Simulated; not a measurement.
# K4PbAs2, r2SCAN: a self-consistent calculation at fixed positions

Program: an electronic-structure code (development build), plane waves with its own PAW datasets. The cell is a known structure type with other elements put in, at an estimated volume. It was generated, and needn't be a real material.

## Input

Lengths are in Å, energies in eV and positions fractional. Keys for the starting density, mixing and convergence are left out.

```yaml
crystal:
  lattice:
    - [5.965174, 0.0, 0.0]
    - [2.982172, 5.166711, 0.0]
    - [2.982452, 1.722237, 9.28577]
  atoms:
    - { symbol: K, position: [0.7912, 0.7912, 0.6264] }
    - { symbol: K, position: [0.2088, 0.2088, 0.3736] }
    - { symbol: K, position: [0.61521, 0.61521, 0.15437] }
    - { symbol: K, position: [0.38479, 0.38479, 0.84563] }
    - { symbol: Pb, position: [0.0, 0.0, 0.0] }
    - { symbol: As, position: [0.91465, 0.91465, 0.25605] }
    - { symbol: As, position: [0.08535, 0.08535, 0.74395] }
kpoints:
  mp_grid: { grid: [4, 4, 2], shift: [0.5, 0.5, 0.0] }
magnetization:
  spin_polarized: false
scf:
  occupations: { method: cold, width: 0.1014 }
  lower_state_search: "off"
hamiltonian:
  pseudopotentials: { kind: paw }
  xc: r2scan
basis:
  ecutwfc: 500
```

## Result

- Free energy: -27821.1693 eV per cell, -3974.4528 eV per atom (its zero depends on the PAW datasets)
- Energy extrapolated to zero smearing: -27821.1685 eV per cell
- Valence electrons: 80
- k-points at the start of the run: 16
- Spin: not polarised

Electrons near each atom are the smooth valence density's integral over a sphere (radii in Å: K 1.40, Pb 1.40, As 1.40). The spheres may overlap, only waves up to 11 Å⁻¹ are summed, and the values aren't ionic charges.

| Atom | Electrons |
|---|---|
| K 1 | 7.80 |
| K 2 | 7.80 |
| K 3 | 7.82 |
| K 4 | 7.82 |
| Pb 5 | 12.31 |
| As 6 | 14.09 |
| As 7 | 14.09 |

Long-wave Fourier components of the smooth valence density, as its integral over the cell times exp(-iG·r), in electrons:

| h k l | d, Å | Re | Im |
|---|---|---|---|
| 0 0 1 | 9.286 | 9.64 | 0.00 |
| 0 1 0 | 5.080 | 26.4 | 0.00 |
| 1 0 0 | 5.080 | 26.4 | 0.00 |
| 1 1 1 | 5.079 | 26.4 | 0.00 |
| 0 1 1 | 4.844 | 12.8 | 0.00 |
| 1 0 1 | 4.844 | 12.8 | 0.00 |
| 1 1 0 | 4.844 | 12.8 | 0.00 |
| 0 0 2 | 4.643 | -19.9 | 0.00 |
| 0 1 -1 | 4.149 | -9.19 | 0.00 |
| 1 0 -1 | 4.149 | -9.19 | 0.00 |
| 1 1 2 | 4.149 | -9.19 | 0.00 |
| 0 1 2 | 3.788 | 10.6 | 0.00 |
| 1 0 2 | 3.788 | 10.6 | 0.00 |
| 1 1 -1 | 3.788 | 10.6 | 0.00 |

This state isn't known to be the ground state.
